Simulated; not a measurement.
# B6Ni3Er2, a composed functional: a self-consistent calculation at fixed positions

Program: an electronic-structure code (development build), plane waves with its own PAW datasets. The cell is strained, with displaced atoms. It was generated, and needn't be a real material.

## Input

Lengths are in Å, energies in eV and positions fractional. Keys for the starting density, mixing and convergence are left out.

```yaml
crystal:
  lattice:
    - [3.843878, 4.319671, 0.009869]
    - [3.875329, -4.347729, 0.009997]
    - [-0.008931, 5.1e-05, -3.505277]
  atoms:
    - { symbol: B, position: [0.324531, 0.329934, 0.491843] }
    - { symbol: B, position: [0.677036, 0.671931, 0.502045] }
    - { symbol: Ni, position: [0.994061, 0.999477, 0.492427] }
    - { symbol: B, position: [0.382424, 0.066151, 0.492463] }
    - { symbol: B, position: [0.612345, 0.925078, 0.503564] }
    - { symbol: B, position: [0.074764, 0.397417, 0.492961] }
    - { symbol: B, position: [0.919708, 0.600711, 0.492036] }
    - { symbol: Ni, position: [0.23093, 0.224913, 0.006919] }
    - { symbol: Ni, position: [0.774777, 0.790569, 0.993919] }
    - { symbol: Er, position: [0.268491, 0.727901, 0.989994] }
    - { symbol: Er, position: [0.73369, 0.280588, 0.006427] }
kpoints:
  mp_grid: { grid: [3, 3, 5], shift: [0.5, 0.0, 0.0] }
magnetization:
  spin_polarized: false
scf:
  occupations: { method: cold, width: 0.0876 }
  lower_state_search: "off"
hamiltonian:
  pseudopotentials: { kind: paw }
  xc:
    exchange: { pbe: { weight: 1.0, kappa: 0.857, mu: 0.1858 } }
    correlation: pbesol
basis:
  ecutwfc: 420
```

## Result

- Free energy: -42543.3857 eV per cell, -3867.5805 eV per atom (its zero depends on the PAW datasets)
- Energy extrapolated to zero smearing: -42543.4123 eV per cell
- Valence electrons: 116
- k-points at the start of the run: 23
- Spin: not polarised

Electrons near each atom are the smooth valence density's integral over a sphere (radii in Å: B 1.15, Ni 1.38, Er 1.40). The spheres may overlap, only waves up to 11 Å⁻¹ are summed, and the values aren't ionic charges.

| Atom | Electrons |
|---|---|
| B 1 | 3.65 |
| B 2 | 3.69 |
| Ni 3 | 18.00 |
| B 4 | 3.34 |
| B 5 | 3.40 |
| B 6 | 3.50 |
| B 7 | 3.53 |
| Ni 8 | 18.44 |
| Ni 9 | 18.43 |
| Er 10 | 20.09 |
| Er 11 | 20.09 |

Long-wave Fourier components of the smooth valence density, as its integral over the cell times exp(-iG·r), in electrons:

| h k l | d, Å | Re | Im |
|---|---|---|---|
| 0 1 0 | 5.785 | 15.1 | 0.01 |
| 1 0 0 | 5.744 | 15.4 | 0.60 |
| 1 -1 0 | 4.334 | 13.5 | 0.82 |
| 1 1 0 | 3.860 | 10.4 | 1.14 |
| 0 0 1 | 3.505 | 36.0 | -0.70 |
| 0 1 -1 | 3.003 | -8.99 | 0.23 |
| 1 0 -1 | 2.997 | -12.4 | 0.19 |
| 0 1 1 | 2.993 | -14.4 | -0.80 |
| 1 0 1 | 2.987 | -11.9 | -1.32 |
| 0 2 0 | 2.893 | -36.8 | 4.04 |
| 2 0 0 | 2.872 | -39.7 | 2.38 |
| 1 -1 1 | 2.725 | -14.1 | -1.15 |
| 1 -1 -1 | 2.725 | -13.1 | 0.80 |
| 1 -2 0 | 2.712 | 29.9 | 1.49 |

This state isn't known to be the ground state.
